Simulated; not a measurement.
# YbCu4P3, r2SCAN +U: a self-consistent calculation at fixed positions

Program: an electronic-structure code (development build), plane waves with its own PAW datasets. The cell is a known structure type with other elements put in, at an estimated volume. It was generated, and needn't be a real material.

## Input

Lengths are in Å, energies in eV and positions fractional. Keys for the starting density, mixing and convergence are left out.

```yaml
crystal:
  lattice:
    - [3.99330667, 0.0, 0.0]
    - [0.0, 3.99330667, 0.0]
    - [0.0, 0.0, 7.32117784]
  atoms:
    - { symbol: Yb, position: [0.0, 0.0, 0.5] }
    - { symbol: Cu, position: [0.5, 0.0, 0.17411] }
    - { symbol: Cu, position: [0.0, 0.5, 0.17411] }
    - { symbol: Cu, position: [0.5, 0.0, 0.82589] }
    - { symbol: Cu, position: [0.0, 0.5, 0.82589] }
    - { symbol: P, position: [0.0, 0.0, 0.0] }
    - { symbol: P, position: [0.5, 0.5, 0.3508] }
    - { symbol: P, position: [0.5, 0.5, 0.6492] }
kpoints:
  mp_grid: { grid: [5, 5, 3], shift: [0.0, 0.0, 0.0] }
magnetization:
  spin_polarized: true
scf:
  occupations: { method: fermi_dirac }
hamiltonian:
  pseudopotentials: { kind: paw }
  xc: r2scan
  hubbard:
    projectors: all-electron-ortho-atomic
    sites:
      - { species: Cu, l: d, u: 6.47, j: 0.55 }
      - { species: Yb, l: f, u: 4.08, j: 0.63 }
basis:
  ecutwfc: 500
```

## Result

- Free energy: -42609.5568 eV per cell, -5326.1946 eV per atom (its zero depends on the PAW datasets)
- Energy extrapolated to zero smearing: -42609.5317 eV per cell
- Valence electrons: 115
- k-points at the start of the run: 12
- Spin: collinear, with every site's spin moment under 0.01 μB

Electrons near each atom are the smooth valence density's integral over a sphere (radii in Å: Yb 1.40, Cu 1.40, P 1.39). The spheres may overlap, only waves up to 11 Å⁻¹ are summed, and the values aren't ionic charges.

| Atom | Electrons |
|---|---|
| Yb 1 | 22.17 |
| Cu 2 | 18.85 |
| Cu 3 | 18.85 |
| Cu 4 | 18.85 |
| Cu 5 | 18.85 |
| P 6 | 4.89 |
| P 7 | 4.88 |
| P 8 | 4.88 |

Long-wave Fourier components of the smooth valence density, as its integral over the cell times exp(-iG·r), in electrons:

| h k l | d, Å | Re | Im |
|---|---|---|---|
| 0 0 1 | 7.321 | 10.3 | 0.00 |
| 0 1 0 | 3.993 | 16.2 | 0.00 |
| 1 0 0 | 3.993 | 16.2 | 0.00 |
| 0 0 2 | 3.661 | -17.3 | 0.00 |
| 0 1 1 | 3.506 | -12.7 | 0.00 |
| 0 1 -1 | 3.506 | -12.7 | 0.00 |
| 1 0 1 | 3.506 | -12.7 | 0.00 |
| 1 0 -1 | 3.506 | -12.7 | 0.00 |
| 1 1 0 | 2.824 | -36.4 | 0.00 |
| 1 -1 0 | 2.824 | -36.4 | 0.00 |
| 0 1 2 | 2.698 | 17.6 | 0.00 |
| 0 1 -2 | 2.698 | 17.6 | 0.00 |
| 1 0 2 | 2.698 | 17.6 | 0.00 |
| 1 0 -2 | 2.698 | 17.6 | 0.00 |

This state isn't known to be the ground state.
